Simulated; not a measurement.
# AlRu3, a composed functional: a self-consistent calculation at fixed positions

Program: an electronic-structure code (development build), plane waves with its own PAW datasets. The cell is a known structure type with other elements put in, at an estimated volume. It was generated, and needn't be a real material.

## Input

Lengths are in Å, energies in eV and positions fractional. Keys for the starting density, mixing and convergence are left out.

```yaml
crystal:
  lattice:
    - [0.0, 4.189653, 0.0]
    - [4.189653, 0.0, 0.0]
    - [2.094827, 2.094827, -4.059171]
  atoms:
    - { symbol: Al, position: [0.0, 0.0, 0.0] }
    - { symbol: Ru, position: [0.5, 0.5, 0.0] }
    - { symbol: Ru, position: [0.25, 0.75, 0.5] }
    - { symbol: Ru, position: [0.75, 0.25, 0.5] }
kpoints:
  mp_grid: { grid: [3, 3, 3], shift: [0, 0, 0] }
magnetization:
  spin_polarized: false
scf:
  occupations: { method: fermi_dirac, width: 0.0262 }
hamiltonian:
  pseudopotentials: { kind: paw }
  xc:
    exchange: hjs_pbesol
    correlation: pbesol
    exx: { coeff: 0.327, omega: 0.259 }
basis:
  ecutwfc: 420
```

## Result

The hybrid ran on the mesh above. Its free energy and density were then corrected to a 5×5×5 mesh, by adding the change that a PBEsol run showed between the two meshes.

- Free energy: -18049.8132 eV per cell, -4512.4533 eV per atom (its zero depends on the PAW datasets)
- Valence electrons: 51
- k-points at the start of the run: 6
- Spin: not polarised

Electrons near each atom are the smooth valence density's integral over a sphere (radii in Å: Al 1.40, Ru 1.40). The spheres may overlap, only waves up to 11 Å⁻¹ are summed, and the values aren't ionic charges.

| Atom | Electrons |
|---|---|
| Al 1 | 1.87 |
| Ru 2 | 14.81 |
| Ru 3 | 14.82 |
| Ru 4 | 14.82 |

Long-wave Fourier components of the smooth valence density, as its integral over the cell times exp(-iG·r), in electrons:

| h k l | d, Å | Re | Im |
|---|---|---|---|
| 0 0 1 | 4.059 | -10.8 | 0.00 |
| 0 1 0 | 3.723 | -10.4 | 0.00 |
| 0 1 1 | 3.723 | -10.4 | 0.00 |
| 1 0 0 | 3.723 | -10.4 | 0.00 |
| 1 0 1 | 3.723 | -10.4 | 0.00 |
| 1 1 1 | 2.962 | -9.09 | 0.00 |
| 1 -1 0 | 2.962 | -9.09 | 0.00 |
| 1 1 0 | 2.393 | 22.4 | 0.00 |
| 1 -1 -1 | 2.393 | 22.4 | 0.00 |
| 1 1 2 | 2.393 | 22.4 | 0.00 |
| 1 -1 1 | 2.393 | 22.4 | 0.00 |
| 0 1 -1 | 2.273 | -6.99 | 0.00 |
| 1 0 -1 | 2.273 | -6.99 | 0.00 |
| 0 1 2 | 2.273 | -6.99 | 0.00 |

This state isn't known to be the ground state.
